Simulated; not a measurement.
# Cs2La2Zn2Al6, r2SCAN: a self-consistent calculation at fixed positions

Program: an electronic-structure code (development build), plane waves with its own PAW datasets. The cell is a known structure type with other elements put in, at an estimated volume. It was generated, and needn't be a real material.

## Input

Lengths are in Å, energies in eV and positions fractional. Keys for the starting density, mixing and convergence are left out.

```yaml
crystal:
  lattice:
    - [4.081046, 0.0, 0.0]
    - [2.040523, -7.475996, 0.0]
    - [0.0, 0.0, -10.872295]
  atoms:
    - { symbol: Cs, position: [0.74199, 0.51602, 0.75] }
    - { symbol: Cs, position: [0.25801, 0.48398, 0.25] }
    - { symbol: La, position: [0.0, 0.0, 0.0] }
    - { symbol: La, position: [0.0, 0.0, 0.5] }
    - { symbol: Zn, position: [0.45906, 0.08188, 0.75] }
    - { symbol: Zn, position: [0.54094, 0.91812, 0.25] }
    - { symbol: Al, position: [0.37257, 0.25486, 0.93407] }
    - { symbol: Al, position: [0.62743, 0.74514, 0.43407] }
    - { symbol: Al, position: [0.62743, 0.74514, 0.06593] }
    - { symbol: Al, position: [0.37257, 0.25486, 0.56593] }
    - { symbol: Al, position: [0.05849, 0.88302, 0.75] }
    - { symbol: Al, position: [0.94151, 0.11698, 0.25] }
kpoints:
  mp_grid: { grid: [5, 3, 2], shift: [0.0, 0.0, 0.5] }
magnetization:
  spin_polarized: false
scf:
  occupations: { method: fermi_dirac }
  lower_state_search: "off"
hamiltonian:
  pseudopotentials: { kind: paw }
  xc: r2scan
basis:
  ecutwfc: 500
```

## Result

- Free energy: -33787.4900 eV per cell, -2815.6242 eV per atom (its zero depends on the PAW datasets)
- Energy extrapolated to zero smearing: -33787.3153 eV per cell
- Valence electrons: 82
- k-points at the start of the run: 8
- Spin: not polarised

Electrons near each atom are the smooth valence density's integral over a sphere (radii in Å: Cs 1.40, La 1.40, Zn 1.40, Al 1.40). The spheres may overlap, only waves up to 11 Å⁻¹ are summed, and the values aren't ionic charges.

| Atom | Electrons |
|---|---|
| Cs 1 | 6.73 |
| Cs 2 | 6.73 |
| La 3 | 8.44 |
| La 4 | 8.44 |
| Zn 5 | 11.54 |
| Zn 6 | 11.54 |
| Al 7 | 1.98 |
| Al 8 | 1.98 |
| Al 9 | 1.98 |
| Al 10 | 1.98 |
| Al 11 | 2.08 |
| Al 12 | 2.08 |

Long-wave Fourier components of the smooth valence density, as its integral over the cell times exp(-iG·r), in electrons:

| h k l | d, Å | Re | Im |
|---|---|---|---|
| 0 1 0 | 7.476 | 26.6 | 0.00 |
| 0 1 1 | 6.160 | 9.89 | 0.00 |
| 0 1 -1 | 6.160 | -9.89 | 0.00 |
| 0 0 2 | 5.436 | -16.6 | 0.00 |
| 0 1 2 | 4.397 | 3.73 | 0.00 |
| 0 1 -2 | 4.397 | 3.73 | 0.00 |
| 1 0 0 | 3.937 | -8.38 | 0.00 |
| 1 1 0 | 3.937 | -8.39 | 0.00 |
| 0 2 0 | 3.738 | 25.3 | 0.00 |
| 1 0 1 | 3.702 | -1.97 | 0.00 |
| 1 0 -1 | 3.702 | 1.97 | 0.00 |
| 1 1 1 | 3.702 | 1.96 | 0.00 |
| 1 1 -1 | 3.702 | -1.96 | 0.00 |
| 0 2 1 | 3.535 | 15.6 | 0.00 |

This state isn't known to be the ground state.
